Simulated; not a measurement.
# Zr, a composed functional: a self-consistent calculation at fixed positions

Program: an electronic-structure code (development build), plane waves with its own PAW datasets. The cell is a known structure type with other elements put in, at an estimated volume. It was generated, and needn't be a real material.

## Input

Lengths are in Å, energies in eV and positions fractional. Keys for the starting density, mixing and convergence are left out.

```yaml
crystal:
  lattice:
    - [0.0, 2.127686, 2.127686]
    - [2.127686, 0.0, 2.127686]
    - [2.127686, 2.127686, 0.0]
  atoms:
    - { symbol: Zr, position: [0.0, 0.0, 0.0] }
kpoints:
  mp_grid: { grid: [7, 7, 7], shift: [0.0, 0.0, 0.0] }
magnetization:
  spin_polarized: false
scf:
  occupations: { method: gaussian, width: 0.0222 }
  lower_state_search: "off"
hamiltonian:
  pseudopotentials: { kind: paw }
  xc: { exchange: rpw86, correlation: none }
basis:
  ecutwfc: 420
```

## Result

- Free energy: -4166.5601 eV per cell, -4166.5601 eV per atom (its zero depends on the PAW datasets)
- Energy extrapolated to zero smearing: -4166.5592 eV per cell
- Valence electrons: 12
- k-points at the start of the run: 20
- Spin: not polarised

Electrons near each atom are the smooth valence density's integral over a sphere (radii in Å: Zr 1.40). The spheres may overlap, only waves up to 11 Å⁻¹ are summed, and the values aren't ionic charges.

| Atom | Electrons |
|---|---|
| Zr 1 | 10.41 |

Long-wave Fourier components of the smooth valence density, as its integral over the cell times exp(-iG·r), in electrons:

| h k l | d, Å | Re | Im |
|---|---|---|---|
| 0 0 1 | 2.457 | 4.52 | 0.00 |
| 0 1 0 | 2.457 | 4.52 | 0.00 |
| 1 0 0 | 2.457 | 4.52 | 0.00 |
| 1 1 1 | 2.457 | 4.52 | 0.00 |
| 0 1 1 | 2.128 | 3.59 | 0.00 |
| 1 0 1 | 2.128 | 3.59 | 0.00 |
| 1 1 0 | 2.128 | 3.59 | 0.00 |
| 0 1 -1 | 1.504 | 1.46 | 0.00 |
| 1 0 -1 | 1.504 | 1.46 | 0.00 |
| 1 1 2 | 1.504 | 1.46 | 0.00 |
| 1 2 1 | 1.504 | 1.46 | 0.00 |
| 1 -1 0 | 1.504 | 1.46 | 0.00 |
| 2 1 1 | 1.504 | 1.46 | 0.00 |
| 0 1 2 | 1.283 | 0.59 | 0.00 |

This state isn't known to be the ground state.
